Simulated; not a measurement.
# Y4Ru8, a composed functional: a self-consistent calculation at fixed positions

Program: an electronic-structure code (development build), plane waves with its own PAW datasets. The cell is a known structure type with other elements put in, then strained and with its atoms displaced. It was generated, and needn't be a real material.

## Input

Lengths are in Å, energies in eV and positions fractional. Keys for the starting density, mixing and convergence are left out.

```yaml
crystal:
  lattice:
    - [5.514855, 0.000188, -0.033477]
    - [-2.757265, 4.712697, 0.145468]
    - [-0.055409, 0.246024, 8.929356]
  atoms:
    - { symbol: "Y", position: [0.301818, 0.671983, 0.073077] }
    - { symbol: "Y", position: [0.682353, 0.310907, 0.55964] }
    - { symbol: "Y", position: [0.309885, 0.685652, 0.467816] }
    - { symbol: "Y", position: [0.654519, 0.392112, 0.93202] }
    - { symbol: Ru, position: [0.802436, 0.647647, 0.23118] }
    - { symbol: Ru, position: [0.117248, 0.845129, 0.786821] }
    - { symbol: Ru, position: [0.385748, 0.220494, 0.240516] }
    - { symbol: Ru, position: [0.147845, 0.292025, 0.735449] }
    - { symbol: Ru, position: [0.856739, 0.198533, 0.273579] }
    - { symbol: Ru, position: [0.711498, 0.900398, 0.77691] }
    - { symbol: Ru, position: [0.931391, 0.94712, 0.994424] }
    - { symbol: Ru, position: [0.987507, 0.010638, 0.466955] }
kpoints:
  mp_grid: { grid: [4, 4, 2], shift: [0.0, 0.5, 0.0] }
magnetization:
  spin_polarized: false
scf:
  occupations: { method: fermi_dirac, width: 0.1329 }
  lower_state_search: "off"
hamiltonian:
  pseudopotentials: { kind: paw }
  xc: { exchange: { pbe: 0.57, rpw86: 0.43 }, correlation: pbe }
basis:
  ecutwfc: 420
```

## Result

- Free energy: -62636.2475 eV per cell, -5219.6873 eV per atom (its zero depends on the PAW datasets)
- Energy extrapolated to zero smearing: -62635.8458 eV per cell
- Valence electrons: 172
- k-points at the start of the run: 16
- Spin: not polarised

Electrons near each atom are the smooth valence density's integral over a sphere (radii in Å: Y 1.40, Ru 1.40). The spheres may overlap, only waves up to 11 Å⁻¹ are summed, and the values aren't ionic charges.

| Atom | Electrons |
|---|---|
| Y 1 | 8.93 |
| Y 2 | 8.98 |
| Y 3 | 8.92 |
| Y 4 | 9.08 |
| Ru 5 | 15.35 |
| Ru 6 | 15.45 |
| Ru 7 | 15.22 |
| Ru 8 | 15.37 |
| Ru 9 | 15.32 |
| Ru 10 | 15.62 |
| Ru 11 | 15.59 |
| Ru 12 | 15.24 |

Long-wave Fourier components of the smooth valence density, as its integral over the cell times exp(-iG·r), in electrons:

| h k l | d, Å | Re | Im |
|---|---|---|---|
| 0 0 1 | 8.919 | 4.35 | -1.59 |
| 1 0 0 | 4.760 | 28.3 | 12.7 |
| 1 -1 0 | 4.757 | 26.5 | -0.81 |
| 0 1 0 | 4.707 | 22.3 | -3.55 |
| 0 0 2 | 4.459 | -26.3 | 10.2 |
| 1 -1 -1 | 4.266 | 17.8 | -10.8 |
| 0 1 1 | 4.261 | -11.9 | 24.2 |
| 1 0 1 | 4.229 | 8.16 | 12.1 |
| 1 0 -1 | 4.170 | -11.3 | -3.26 |
| 1 -1 1 | 4.132 | -3.95 | -4.52 |
| 0 1 -1 | 4.072 | 9.61 | 1.77 |
| 0 1 2 | 3.330 | -1.50 | 25.1 |
| 1 -1 -2 | 3.317 | -3.71 | -1.83 |
| 1 0 2 | 3.282 | -5.92 | 6.37 |

This state isn't known to be the ground state.
